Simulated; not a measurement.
# I4Bi4, HSE06: a self-consistent calculation at fixed positions

Program: an electronic-structure code (development build), plane waves with its own PAW datasets. The cell is strained, with displaced atoms. It was generated, and needn't be a real material.

## Input

Lengths are in Å, energies in eV and positions fractional. Keys for the starting density, mixing and convergence are left out.

```yaml
crystal:
  lattice:
    - [0.030332, 4.565272, 0.055062]
    - [6.96653, -2.233386, 0.092119]
    - [2.95915, -0.102082, -10.147711]
  atoms:
    - { symbol: I, position: [0.912702, 0.723301, 0.621562] }
    - { symbol: I, position: [0.098591, 0.227847, 0.397855] }
    - { symbol: Bi, position: [0.118528, 0.362383, 0.744308] }
    - { symbol: Bi, position: [0.801431, 0.625889, 0.259177] }
    - { symbol: Bi, position: [0.854745, 0.669847, 0.989241] }
    - { symbol: Bi, position: [0.117205, 0.289193, 0.009425] }
    - { symbol: I, position: [0.484831, 0.053651, 0.79628] }
    - { symbol: I, position: [0.483324, 0.91821, 0.243635] }
kpoints:
  mp_grid: { grid: [3, 2, 1], shift: [0, 0, 0] }
magnetization:
  spin_polarized: false
scf:
  occupations: { method: fermi_dirac, width: 0.035 }
hamiltonian:
  pseudopotentials: { kind: paw }
  xc: hse06
basis:
  ecutwfc: 420
```

## Result

The hybrid ran on the mesh above. Its free energy and density were then corrected to a 4×3×2 mesh, by adding the change that a PBE run showed between the two meshes.

- Free energy: -79671.6099 eV per cell, -9958.9512 eV per atom (its zero depends on the PAW datasets)
- Valence electrons: 128
- k-points at the start of the run: 4
- Spin: not polarised

Electrons near each atom are the smooth valence density's integral over a sphere (radii in Å: I 1.40, Bi 1.40). The spheres may overlap, only waves up to 11 Å⁻¹ are summed, and the values aren't ionic charges.

| Atom | Electrons |
|---|---|
| I 1 | 15.05 |
| I 2 | 15.04 |
| Bi 3 | 12.72 |
| Bi 4 | 12.68 |
| Bi 5 | 12.76 |
| Bi 6 | 12.78 |
| I 7 | 15.07 |
| I 8 | 15.06 |

Long-wave Fourier components of the smooth valence density, as the integral over the cell of the density times exp(-iG·r), in electrons:

| h k l | d, Å | Re | Im |
|---|---|---|---|
| 0 0 1 | 10.195 | 7.24 | 0.96 |
| 0 1 0 | 6.735 | 0.18 | 0.44 |
| 0 1 1 | 6.457 | 6.20 | -3.25 |
| 0 0 2 | 5.097 | -20.6 | 6.68 |
| 0 1 -1 | 5.041 | -12.3 | 0.75 |
| 0 1 2 | 4.705 | 9.94 | 2.70 |
| 1 0 0 | 4.349 | 21.4 | 0.75 |
| 1 -1 0 | 4.297 | 4.47 | -2.12 |
| 1 -1 -1 | 4.120 | -11.0 | 5.20 |
| 1 0 1 | 4.093 | -0.19 | 7.67 |
| 1 0 -1 | 3.913 | -12.8 | -4.21 |
| 1 -1 1 | 3.817 | 0.18 | -5.65 |
| 0 1 -2 | 3.630 | -35.1 | -13.7 |
| 0 2 1 | 3.483 | 6.66 | 1.01 |

This state isn't known to be the ground state.
